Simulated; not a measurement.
# Au4I4, HSE06: a self-consistent calculation at fixed positions

Program: an electronic-structure code (development build), plane waves with its own PAW datasets. The cell is strained, with displaced atoms. It was generated, and needn't be a real material.

## Input

Lengths are in Å, energies in eV and positions fractional. Keys for the starting density, mixing and convergence are left out.

```yaml
crystal:
  lattice:
    - [4.257025, 0.029287, -0.052046]
    - [0.029287, 4.370842, -0.073488]
    - [-0.164275, -0.231952, 13.539372]
  atoms:
    - { symbol: Au, position: [0.975514, 0.061248, 0.001178] }
    - { symbol: Au, position: [0.498214, 0.001739, 0.529726] }
    - { symbol: Au, position: [0.49479, 0.557811, 0.996787] }
    - { symbol: Au, position: [0.97097, 0.536869, 0.500563] }
    - { symbol: I, position: [0.288316, 0.297428, 0.147749] }
    - { symbol: I, position: [0.21157, 0.252346, 0.661993] }
    - { symbol: I, position: [0.790297, 0.735674, 0.344474] }
    - { symbol: I, position: [0.787786, 0.772816, 0.837942] }
kpoints:
  mp_grid: { grid: [3, 3, 1], shift: [0, 0, 0] }
magnetization:
  spin_polarized: false
scf:
  occupations: { method: fermi_dirac }
hamiltonian:
  pseudopotentials: { kind: paw }
  xc: hse06
basis:
  ecutwfc: 420
```

## Result

The hybrid ran on the mesh above. Its free energy and density were then corrected to a 4×4×2 mesh, by adding the change that a PBE run showed between the two meshes.

- Free energy: -82679.1715 eV per cell, -10334.8964 eV per atom (its zero depends on the PAW datasets)
- Valence electrons: 144
- k-points at the start of the run: 5
- Spin: not polarised

Electrons near each atom are the smooth valence density's integral over a sphere (radii in Å: Au 1.40, I 1.40). The spheres may overlap, only waves up to 11 Å⁻¹ are summed, and the values aren't ionic charges.

| Atom | Electrons |
|---|---|
| Au 1 | 17.87 |
| Au 2 | 17.86 |
| Au 3 | 17.83 |
| Au 4 | 17.93 |
| I 5 | 15.17 |
| I 6 | 15.21 |
| I 7 | 15.17 |
| I 8 | 15.12 |

Long-wave Fourier components of the smooth valence density, as its integral over the cell times exp(-iG·r), in electrons:

| h k l | d, Å | Re | Im |
|---|---|---|---|
| 0 0 1 | 13.531 | 0.97 | 4.92 |
| 0 0 2 | 6.765 | 43.8 | -6.36 |
| 0 0 3 | 4.510 | 2.88 | 3.74 |
| 0 1 0 | 4.369 | -3.01 | 3.37 |
| 1 0 0 | 4.256 | 5.78 | 4.26 |
| 0 1 -1 | 4.199 | -1.55 | -12.2 |
| 0 1 1 | 4.117 | -0.05 | 3.00 |
| 1 0 -1 | 4.088 | -4.08 | -3.77 |
| 1 0 1 | 4.032 | -3.35 | -0.25 |
| 0 1 -2 | 3.728 | 43.2 | 3.19 |
| 1 0 -2 | 3.642 | 39.4 | -6.59 |
| 0 1 2 | 3.615 | -42.3 | -0.10 |
| 1 0 2 | 3.564 | -43.2 | 12.2 |
| 0 0 4 | 3.383 | 17.3 | -10.2 |

This state isn't known to be the ground state.
